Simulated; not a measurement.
# Ni2Sn2Th2, r2SCAN with spin-orbit coupling: a self-consistent calculation at fixed positions

Program: an electronic-structure code (development build), plane waves with its own PAW datasets. The cell is strained, with displaced atoms. It was generated, and needn't be a real material.

## Input

Lengths are in Å, energies in eV and positions fractional. Keys for the starting density, mixing and convergence are left out.

```yaml
crystal:
  lattice:
    - [-3.335101, -0.023512, 3.326411]
    - [3.350784, -0.00874, 3.342094]
    - [0.014773, 6.781753, -0.032252]
  atoms:
    - { symbol: Ni, position: [0.98449, 0.963785, 0.993081] }
    - { symbol: Ni, position: [0.483024, 0.523345, 0.481913] }
    - { symbol: Sn, position: [0.00012, 0.524341, 0.228657] }
    - { symbol: Sn, position: [0.44299, 0.991344, 0.770096] }
    - { symbol: Th, position: [0.988692, 0.514422, 0.750214] }
    - { symbol: Th, position: [0.387341, 0.043236, 0.243869] }
kpoints:
  mp_grid: { grid: [4, 4, 3], shift: [0.0, 0.0, 0.0] }
magnetization:
  noncollinear: true
  spin_orbit: true
scf:
  occupations: { method: fermi_dirac }
hamiltonian:
  pseudopotentials: { kind: paw_fr }
  xc: r2scan
basis:
  ecutwfc: 500
```

## Result

- Free energy: -50173.8892 eV per cell, -8362.3149 eV per atom (its zero depends on the PAW datasets)
- Energy extrapolated to zero smearing: -50173.8678 eV per cell
- Valence electrons: 88
- k-points at the start of the run: 26
- Spin: spinor wavefunctions, with every site's spin moment under 0.01 μB

Electrons near each atom are the smooth valence density's integral over a sphere (radii in Å: Ni 1.38, Sn 1.40, Th 1.40). The spheres may overlap, only waves up to 11 Å⁻¹ are summed, and the values aren't ionic charges.

| Atom | Electrons |
|---|---|
| Ni 1 | 17.89 |
| Ni 2 | 17.59 |
| Sn 3 | 12.46 |
| Sn 4 | 12.38 |
| Th 5 | 8.51 |
| Th 6 | 8.59 |

Long-wave Fourier components of the smooth valence density, as its integral over the cell times exp(-iG·r), in electrons:

| h k l | d, Å | Re | Im |
|---|---|---|---|
| 0 0 1 | 6.782 | 3.68 | -1.18 |
| 0 1 0 | 4.732 | -0.38 | 6.96 |
| 1 0 0 | 4.710 | 2.41 | -8.25 |
| 0 1 -1 | 3.888 | 30.9 | -9.06 |
| 1 0 -1 | 3.887 | 31.2 | 8.96 |
| 0 1 1 | 3.874 | 28.8 | 12.0 |
| 1 0 1 | 3.851 | 29.1 | -4.10 |
| 0 0 2 | 3.391 | 1.51 | 4.01 |
| 1 -1 0 | 3.343 | 3.66 | -6.90 |
| 1 1 0 | 3.334 | 2.18 | -0.04 |
| 1 -1 -1 | 3.004 | -0.93 | -3.56 |
| 1 1 -1 | 3.003 | -5.31 | 5.28 |
| 1 -1 1 | 2.993 | -2.56 | -8.07 |
| 1 1 1 | 2.981 | -0.24 | 3.78 |

This state isn't known to be the ground state.
